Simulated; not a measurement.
# O2Sb4Ba4Ag4, LDA: a self-consistent calculation at fixed positions

Program: an electronic-structure code (development build), plane waves with its own PAW datasets. The cell is a known structure type with other elements put in, at an estimated volume, with no exact symmetry. It was generated, and needn't be a real material.

## Input

Lengths are in Å, energies in eV and positions fractional. Keys for the starting density, mixing and convergence are left out.

```yaml
crystal:
  lattice:
    - [5.01847447, 0.11461557, 0.14585185]
    - [-2.40997661, 4.04430906, -0.10440075]
    - [0.62056787, -0.15463445, 20.07800836]
  atoms:
    - { symbol: O, position: [0.371016, 0.684374, 0.746386] }
    - { symbol: O, position: [0.652765, 0.327977, 0.242699] }
    - { symbol: Sb, position: [0.310535, 0.674934, 0.385908] }
    - { symbol: Sb, position: [0.693951, 0.353254, 0.878664] }
    - { symbol: Sb, position: [0.315135, 0.62907, 0.109343] }
    - { symbol: Sb, position: [0.642072, 0.348124, 0.612191] }
    - { symbol: Ba, position: [0.993958, 0.939029, 0.240098] }
    - { symbol: Ba, position: [0.971456, 0.93344, 0.76064] }
    - { symbol: Ba, position: [0.956316, 0.000731, 0.003884] }
    - { symbol: Ba, position: [0.990662, 0.926043, 0.5145] }
    - { symbol: Ag, position: [0.360972, 0.692815, 0.641757] }
    - { symbol: Ag, position: [0.660637, 0.345287, 0.147896] }
    - { symbol: Ag, position: [0.375872, 0.734347, 0.846573] }
    - { symbol: Ag, position: [0.612479, 0.281393, 0.35488] }
kpoints:
  mp_grid: { grid: [4, 5, 1], shift: [0.5, 0.5, 0.0] }
magnetization:
  spin_polarized: false
scf:
  occupations: { method: fermi_dirac }
  lower_state_search: "off"
hamiltonian:
  pseudopotentials: { kind: paw }
  xc: lda
basis:
  ecutwfc: 420
```

## Result

- Free energy: -79409.3380 eV per cell, -5672.0956 eV per atom (its zero depends on the PAW datasets)
- Energy extrapolated to zero smearing: -79409.1788 eV per cell
- Valence electrons: 188
- k-points at the start of the run: 10
- Spin: not polarised

Electrons near each atom are the smooth valence density's integral over a sphere (radii in Å: O 0.95, Sb 1.40, Ba 1.40, Ag 1.40). The spheres may overlap, only waves up to 11 Å⁻¹ are summed, and the values aren't ionic charges.

| Atom | Electrons |
|---|---|
| O 1 | 5.57 |
| O 2 | 5.61 |
| Sb 3 | 13.09 |
| Sb 4 | 13.15 |
| Sb 5 | 13.13 |
| Sb 6 | 13.18 |
| Ba 7 | 7.37 |
| Ba 8 | 7.37 |
| Ba 9 | 7.33 |
| Ba 10 | 7.36 |
| Ag 11 | 18.14 |
| Ag 12 | 18.32 |
| Ag 13 | 18.23 |
| Ag 14 | 18.05 |

Long-wave Fourier components of the smooth valence density, as its integral over the cell times exp(-iG·r), in electrons:

| h k l | d, Å | Re | Im |
|---|---|---|---|
| 0 0 1 | 20.049 | -0.23 | 1.48 |
| 0 0 2 | 10.025 | -24.1 | -3.05 |
| 0 0 3 | 6.683 | -5.63 | -0.66 |
| 0 0 4 | 5.012 | -65.5 | -8.70 |
| 1 0 0 | 4.367 | -45.1 | 2.58 |
| 1 0 1 | 4.306 | 22.1 | 2.47 |
| 1 0 -1 | 4.229 | -12.2 | 8.14 |
| 1 -1 0 | 4.185 | -35.1 | -7.31 |
| 1 -1 1 | 4.146 | -24.7 | 3.63 |
| 0 1 0 | 4.098 | -28.6 | 8.62 |
| 1 0 2 | 4.069 | 14.4 | -2.79 |
| 1 -1 -1 | 4.049 | 26.8 | 4.87 |
| 0 1 -1 | 4.029 | 29.4 | -5.55 |
| 0 0 5 | 4.010 | 12.1 | -0.93 |

This state isn't known to be the ground state.
